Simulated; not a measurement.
# Si2Se2Zr2, PBE: a self-consistent calculation at fixed positions

Program: an electronic-structure code (development build), plane waves with its own PAW datasets. The cell is strained, with displaced atoms. It was generated, and needn't be a real material.

## Input

Lengths are in Å, energies in eV and positions fractional. Keys for the starting density, mixing and convergence are left out.

```yaml
crystal:
  lattice:
    - [3.650325, -0.012035, 0.064262]
    - [-0.012035, 3.607962, -0.024355]
    - [0.148241, -0.056184, 8.363794]
  atoms:
    - { symbol: Si, position: [0.016786, 0.976037, 0.00436] }
    - { symbol: Si, position: [0.47929, 0.498146, 0.998249] }
    - { symbol: Se, position: [0.502281, 0.971473, 0.632882] }
    - { symbol: Se, position: [0.013029, 0.482743, 0.38301] }
    - { symbol: Zr, position: [0.490182, 0.995813, 0.258562] }
    - { symbol: Zr, position: [0.969238, 0.525667, 0.743168] }
kpoints:
  mp_grid: { grid: [5, 5, 2], shift: [0.5, 0.0, 0.0] }
magnetization:
  spin_polarized: false
scf:
  occupations: { method: fermi_dirac }
  lower_state_search: "off"
hamiltonian:
  pseudopotentials: { kind: paw }
  xc: pbe
basis:
  ecutwfc: 420
```

## Result

- Free energy: -20583.5861 eV per cell, -3430.5977 eV per atom (its zero depends on the PAW datasets)
- Energy extrapolated to zero smearing: -20583.5696 eV per cell
- Valence electrons: 64
- k-points at the start of the run: 26
- Spin: not polarised

Electrons near each atom are the smooth valence density's integral over a sphere (radii in Å: Si 1.40, Se 1.40, Zr 1.40). The spheres may overlap, only waves up to 11 Å⁻¹ are summed, and the values aren't ionic charges.

| Atom | Electrons |
|---|---|
| Si 1 | 3.55 |
| Si 2 | 3.55 |
| Se 3 | 15.24 |
| Se 4 | 15.19 |
| Zr 5 | 10.08 |
| Zr 6 | 10.16 |

Long-wave Fourier components of the smooth valence density, as the integral over the cell of the density times exp(-iG·r), in electrons:

| h k l | d, Å | Re | Im |
|---|---|---|---|
| 0 0 1 | 8.359 | -15.5 | 1.02 |
| 0 0 2 | 4.180 | -11.8 | 0.10 |
| 1 0 0 | 3.649 | -0.14 | -0.29 |
| 0 1 0 | 3.608 | -0.06 | 2.46 |
| 1 0 1 | 3.388 | -3.23 | -3.06 |
| 0 1 -1 | 3.329 | 4.10 | -3.32 |
| 1 0 -1 | 3.301 | 1.75 | 3.63 |
| 0 1 1 | 3.296 | -2.48 | 2.78 |
| 1 0 2 | 2.798 | 3.27 | 18.7 |
| 0 0 3 | 2.786 | 17.5 | -2.26 |
| 0 1 -2 | 2.749 | -5.11 | 18.2 |
| 0 1 2 | 2.713 | 0.92 | -20.3 |
| 1 0 -2 | 2.702 | 0.99 | -20.2 |
| 1 -1 0 | 2.573 | -27.3 | 1.76 |

This state isn't known to be the ground state.
